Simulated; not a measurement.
# Sb5Ce2, PBE: a self-consistent calculation at fixed positions

Program: an electronic-structure code (development build), plane waves with its own PAW datasets. The cell is a crystal's, with a point defect. It was generated, and needn't be a real material.

## Input

Lengths are in Å, energies in eV and positions fractional. Keys for the starting density, mixing and convergence are left out.

```yaml
crystal:
  lattice:
    - [4.076237, -0.074203, -0.044025]
    - [2.25847, -12.32123, -0.090356]
    - [0.044143, -0.023076, -4.149075]
  atoms:
    - { symbol: Sb, position: [0.006034, 0.86329, 0.271558] }
    - { symbol: Sb, position: [0.841662, 0.128141, 0.756797] }
    - { symbol: Ce, position: [0.068381, 0.651342, 0.695692] }
    - { symbol: Ce, position: [0.752427, 0.328869, 0.214783] }
    - { symbol: Sb, position: [0.328484, 0.145431, 0.262116] }
    - { symbol: Sb, position: [0.194918, 0.39605, 0.773455] }
    - { symbol: Sb, position: [0.643124, 0.590388, 0.264861] }
kpoints:
  mp_grid: { grid: [5, 2, 4], shift: [0.0, 0.5, 0.5] }
magnetization:
  spin_polarized: false
scf:
  occupations: { method: fermi_dirac }
  lower_state_search: "off"
hamiltonian:
  pseudopotentials: { kind: paw }
  xc: pbe
basis:
  ecutwfc: 420
```

## Result

- Free energy: -45574.5836 eV per cell, -6510.6548 eV per atom (its zero depends on the PAW datasets)
- Energy extrapolated to zero smearing: -45574.4241 eV per cell
- Valence electrons: 99
- k-points at the start of the run: 20
- Spin: not polarised

Electrons near each atom are the smooth valence density's integral over a sphere (radii in Å: Sb 1.40, Ce 1.40). The spheres may overlap, only waves up to 11 Å⁻¹ are summed, and the values aren't ionic charges.

| Atom | Electrons |
|---|---|
| Sb 1 | 12.87 |
| Sb 2 | 13.15 |
| Ce 3 | 9.47 |
| Ce 4 | 9.56 |
| Sb 5 | 13.22 |
| Sb 6 | 13.32 |
| Sb 7 | 13.34 |

Long-wave Fourier components of the smooth valence density, as its integral over the cell times exp(-iG·r), in electrons:

| h k l | d, Å | Re | Im |
|---|---|---|---|
| 0 1 0 | 12.278 | -7.28 | -12.6 |
| 0 2 0 | 6.139 | -4.90 | -12.8 |
| 0 0 1 | 4.148 | -2.08 | -11.3 |
| 0 3 0 | 4.093 | -8.20 | -2.22 |
| 1 1 0 | 4.042 | 3.91 | 6.60 |
| 1 0 0 | 3.995 | 14.7 | 1.33 |
| 0 1 1 | 3.943 | 7.92 | -11.4 |
| 0 1 -1 | 3.917 | -9.75 | 0.51 |
| 1 2 0 | 3.700 | 5.28 | 13.7 |
| 1 -1 0 | 3.596 | 10.4 | -6.59 |
| 0 2 1 | 3.454 | 1.36 | 7.54 |
| 0 2 -1 | 3.420 | -0.66 | 0.73 |
| 1 3 0 | 3.192 | -15.7 | -1.45 |
| 1 -2 0 | 3.081 | -12.7 | -11.6 |

This state isn't known to be the ground state.
